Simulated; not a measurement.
# BaSnAg2Se4, r2SCAN: a self-consistent calculation at fixed positions

Program: an electronic-structure code (development build), plane waves with its own PAW datasets. The cell matches entry 4000566 of the Crystallography Open Database, at 0.973 times its volume per atom.

## Input

Lengths are in Å, energies in eV and positions fractional. Keys for the starting density, mixing and convergence are left out.

```yaml
crystal:
  lattice:
    - [-3.524951, 3.715183, 4.130376]
    - [3.524951, -3.715183, 4.130376]
    - [3.524951, 3.715183, -4.130376]
  atoms:
    - { symbol: Ba, position: [0.0, 0.0, 0.0] }
    - { symbol: Sn, position: [0.5, 0.5, 0.0] }
    - { symbol: Ag, position: [0.69269, 0.19269, 0.5] }
    - { symbol: Ag, position: [0.30731, 0.80731, 0.5] }
    - { symbol: Se, position: [0.52386, 0.53313, 0.40103] }
    - { symbol: Se, position: [0.1321, 0.12283, 0.59897] }
    - { symbol: Se, position: [0.47614, 0.87717, 0.00927] }
    - { symbol: Se, position: [0.8679, 0.46687, 0.99073] }
kpoints:
  mp_grid: { grid: [3, 4, 4], shift: [0.5, 0.0, 0.5] }
magnetization:
  spin_polarized: false
scf:
  occupations: { method: fermi_dirac, width: 0.0829 }
  lower_state_search: "off"
hamiltonian:
  pseudopotentials: { kind: paw }
  xc: r2scan
basis:
  ecutwfc: 500
```

## Result

- Free energy: -49130.3912 eV per cell, -6141.2989 eV per atom (its zero depends on the PAW datasets)
- Energy extrapolated to zero smearing: -49130.3910 eV per cell
- Valence electrons: 126
- k-points at the start of the run: 24
- Spin: not polarised

Electrons near each atom are the smooth valence density's integral over a sphere (radii in Å: Ba 1.40, Sn 1.40, Ag 1.40, Se 1.40). The spheres may overlap, only waves up to 11 Å⁻¹ are summed, and the values aren't ionic charges.

| Atom | Electrons |
|---|---|
| Ba 1 | 7.30 |
| Sn 2 | 12.38 |
| Ag 3 | 18.04 |
| Ag 4 | 18.04 |
| Se 5 | 15.14 |
| Se 6 | 15.14 |
| Se 7 | 15.14 |
| Se 8 | 15.14 |

Long-wave Fourier components of the smooth valence density, as its integral over the cell times exp(-iG·r), in electrons:

| h k l | d, Å | Re | Im |
|---|---|---|---|
| 0 1 -1 | 5.524 | -25.2 | 0.00 |
| 1 0 0 | 5.524 | -25.2 | 0.00 |
| 0 1 0 | 5.362 | -0.32 | 0.00 |
| 1 0 -1 | 5.362 | -0.32 | 0.00 |
| 0 0 1 | 5.114 | -9.88 | 0.00 |
| 1 -1 0 | 5.114 | -9.88 | 0.00 |
| 1 1 -1 | 4.130 | -36.0 | 0.00 |
| 1 -1 1 | 3.715 | 4.64 | 0.00 |
| 1 -1 -1 | 3.525 | 0.93 | 0.00 |
| 0 2 -1 | 3.213 | 29.9 | 34.3 |
| 1 1 0 | 3.213 | 29.9 | -34.3 |
| 1 1 -2 | 3.213 | 29.9 | -34.3 |
| 2 0 -1 | 3.213 | 29.9 | 34.3 |
| 0 1 -2 | 3.054 | 8.85 | 23.7 |

This state isn't known to be the ground state.
